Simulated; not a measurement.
# NTb, RPBE: a self-consistent calculation at fixed positions

Program: an electronic-structure code (development build), plane waves with its own PAW datasets. The cell is a known structure type with other elements put in, at an estimated volume. It was generated, and needn't be a real material.

## Input

Lengths are in Å, energies in eV and positions fractional. Keys for the starting density, mixing and convergence are left out.

```yaml
crystal:
  lattice:
    - [0.0, 2.559034, 2.559034]
    - [2.559034, 0.0, 2.559034]
    - [2.559034, 2.559034, 0.0]
  atoms:
    - { symbol: "N", position: [0.0, 0.0, 0.0] }
    - { symbol: Tb, position: [0.5, 0.5, 0.5] }
kpoints:
  mp_grid: { grid: [6, 6, 6], shift: [0.0, 0.0, 0.0] }
magnetization:
  spin_polarized: false
scf:
  occupations: { method: cold, width: 0.0419 }
  lower_state_search: "off"
hamiltonian:
  pseudopotentials: { kind: paw }
  xc: rpbe
basis:
  ecutwfc: 420
```

## Result

- Free energy: -10337.3255 eV per cell, -5168.6627 eV per atom (its zero depends on the PAW datasets)
- Energy extrapolated to zero smearing: -10337.3261 eV per cell
- Valence electrons: 24
- k-points at the start of the run: 16
- Spin: not polarised

Electrons near each atom are the smooth valence density's integral over a sphere (radii in Å: N 1.02, Tb 1.40). The spheres may overlap, only waves up to 11 Å⁻¹ are summed, and the values aren't ionic charges.

| Atom | Electrons |
|---|---|
| N 1 | 4.69 |
| Tb 2 | 16.83 |

Long-wave Fourier components of the smooth valence density, as its integral over the cell times exp(-iG·r), in electrons:

| h k l | d, Å | Re | Im |
|---|---|---|---|
| 0 0 1 | 2.955 | -8.05 | 0.00 |
| 0 1 0 | 2.955 | -8.05 | 0.00 |
| 1 0 0 | 2.955 | -8.05 | 0.00 |
| 1 1 1 | 2.955 | -8.05 | 0.00 |
| 0 1 1 | 2.559 | 13.2 | 0.00 |
| 1 0 1 | 2.559 | 13.2 | 0.00 |
| 1 1 0 | 2.559 | 13.2 | 0.00 |
| 0 1 -1 | 1.810 | 8.21 | 0.00 |
| 1 0 -1 | 1.810 | 8.21 | 0.00 |
| 1 1 2 | 1.810 | 8.21 | 0.00 |
| 1 -1 0 | 1.810 | 8.21 | 0.00 |
| 1 2 1 | 1.810 | 8.21 | 0.00 |
| 2 1 1 | 1.810 | 8.21 | 0.00 |
| 0 1 2 | 1.543 | -3.93 | 0.00 |

A later search on this cell and these settings reached a state 32 meV per atom lower, so the state above isn't the ground state.
